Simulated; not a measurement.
# Tl4Zr2Se6, a composed functional: a self-consistent calculation at fixed positions

Program: an electronic-structure code (development build), plane waves with its own PAW datasets. The cell is a known structure type with other elements put in, at an estimated volume. It was generated, and needn't be a real material.

## Input

Lengths are in Å, energies in eV and positions fractional. Keys for the starting density, mixing and convergence are left out.

```yaml
crystal:
  lattice:
    - [8.123441, 0.0, 0.0]
    - [0.0, 3.863814, 0.0]
    - [-1.372023, 0.0, 10.455368]
  atoms:
    - { symbol: Tl, position: [0.06374, 0.25, 0.66029] }
    - { symbol: Tl, position: [0.93626, 0.75, 0.33971] }
    - { symbol: Tl, position: [0.75009, 0.25, 0.00227] }
    - { symbol: Tl, position: [0.24991, 0.75, 0.99773] }
    - { symbol: Zr, position: [0.41111, 0.25, 0.33548] }
    - { symbol: Zr, position: [0.58889, 0.75, 0.66452] }
    - { symbol: Se, position: [0.1362, 0.25, 0.1927] }
    - { symbol: Se, position: [0.8638, 0.75, 0.8073] }
    - { symbol: Se, position: [0.4565, 0.25, 0.7868] }
    - { symbol: Se, position: [0.5435, 0.75, 0.2132] }
    - { symbol: Se, position: [0.6888, 0.25, 0.51506] }
    - { symbol: Se, position: [0.3112, 0.75, 0.48494] }
kpoints:
  mp_grid: { grid: [3, 5, 2], shift: [0.5, 0.5, 0.5] }
magnetization:
  spin_polarized: false
scf:
  occupations: { method: cold, width: 0.0244 }
  lower_state_search: "off"
hamiltonian:
  pseudopotentials: { kind: paw }
  xc:
    exchange: { pbe: { weight: 1.0, kappa: 0.899, mu: 0.1205 } }
    correlation: { pbe: { weight: 1.0, beta: 0.071 } }
basis:
  ecutwfc: 420
```

## Result

- Free energy: -85828.8957 eV per cell, -7152.4080 eV per atom (its zero depends on the PAW datasets)
- Energy extrapolated to zero smearing: -85828.8957 eV per cell
- Valence electrons: 172
- k-points at the start of the run: 9
- Spin: not polarised

Electrons near each atom are the smooth valence density's integral over a sphere (radii in Å: Tl 1.40, Zr 1.40, Se 1.40). The spheres may overlap, only waves up to 11 Å⁻¹ are summed, and the values aren't ionic charges.

| Atom | Electrons |
|---|---|
| Tl 1 | 11.16 |
| Tl 2 | 11.16 |
| Tl 3 | 11.16 |
| Tl 4 | 11.16 |
| Zr 5 | 10.06 |
| Zr 6 | 10.06 |
| Se 7 | 15.07 |
| Se 8 | 15.07 |
| Se 9 | 15.09 |
| Se 10 | 15.09 |
| Se 11 | 15.15 |
| Se 12 | 15.15 |

Long-wave Fourier components of the smooth valence density, as its integral over the cell times exp(-iG·r), in electrons:

| h k l | d, Å | Re | Im |
|---|---|---|---|
| 0 0 1 | 10.455 | -12.8 | 0.00 |
| 1 0 0 | 8.054 | -17.0 | 0.00 |
| 1 0 -1 | 6.824 | 26.3 | 0.00 |
| 1 0 1 | 6.014 | -7.91 | 0.00 |
| 0 0 2 | 5.228 | -15.6 | 0.00 |
| 1 0 -2 | 4.671 | 3.08 | 0.00 |
| 1 0 2 | 4.146 | -4.47 | 0.00 |
| 2 0 0 | 4.027 | 1.14 | 0.00 |
| 2 0 -1 | 3.934 | 6.76 | 0.00 |
| 0 1 1 | 3.624 | 4.72 | 0.00 |
| 0 1 -1 | 3.624 | -4.72 | 0.00 |
| 2 0 1 | 3.604 | -17.1 | 0.00 |
| 0 0 3 | 3.485 | -13.8 | 0.00 |
| 1 1 0 | 3.484 | 0.18 | 0.00 |

This state isn't known to be the ground state.
